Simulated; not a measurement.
# AgBr, r2SCAN0: a self-consistent calculation at fixed positions

Program: an electronic-structure code (development build), plane waves with its own PAW datasets. The cell matches entry 9011682 of the Crystallography Open Database, at 0.998 times its volume per atom.

## Input

Lengths are in Å, energies in eV and positions fractional. Keys for the starting density, mixing and convergence are left out.

```yaml
crystal:
  lattice:
    - [0.0, 2.884174, 2.884174]
    - [2.884174, 0.0, 2.884174]
    - [2.884174, 2.884174, 0.0]
  atoms:
    - { symbol: Ag, position: [0.5, 0.5, 0.5] }
    - { symbol: Br, position: [0.0, 0.0, 0.0] }
kpoints:
  mp_grid: { grid: [3, 3, 3], shift: [0, 0, 0] }
magnetization:
  spin_polarized: false
scf:
  occupations: { method: fermi_dirac }
hamiltonian:
  pseudopotentials: { kind: paw }
  xc: r2scan0
basis:
  ecutwfc: 500
```

## Result

The hybrid ran on the mesh above. Its free energy and density were then corrected to a 5×5×5 mesh, by adding the change that an r2SCAN run showed between the two meshes.

- Free energy: -10396.8255 eV per cell, -5198.4128 eV per atom (its zero depends on the PAW datasets)
- Valence electrons: 26
- k-points at the start of the run: 4
- Spin: not polarised

Electrons near each atom are the smooth valence density's integral over a sphere (radii in Å: Ag 1.40, Br 1.40). The spheres may overlap, only waves up to 11 Å⁻¹ are summed, and the values aren't ionic charges.

| Atom | Electrons |
|---|---|
| Ag 1 | 17.87 |
| Br 2 | 6.13 |

Long-wave Fourier components of the smooth valence density, as its integral over the cell times exp(-iG·r), in electrons:

| h k l | d, Å | Re | Im |
|---|---|---|---|
| 0 0 1 | 3.330 | -10.2 | 0.00 |
| 0 1 0 | 3.330 | -10.2 | 0.00 |
| 1 0 0 | 3.330 | -10.2 | 0.00 |
| 1 1 1 | 3.330 | -10.2 | 0.00 |
| 0 1 1 | 2.884 | 15.0 | 0.00 |
| 1 0 1 | 2.884 | 15.0 | 0.00 |
| 1 1 0 | 2.884 | 15.0 | 0.00 |
| 0 1 -1 | 2.039 | 9.56 | 0.00 |
| 1 0 -1 | 2.039 | 9.56 | 0.00 |
| 1 1 2 | 2.039 | 9.56 | 0.00 |
| 1 2 1 | 2.039 | 9.56 | 0.00 |
| 1 -1 0 | 2.039 | 9.56 | 0.00 |
| 2 1 1 | 2.039 | 9.56 | 0.00 |
| 0 1 2 | 1.739 | -6.66 | 0.00 |

This state isn't known to be the ground state.
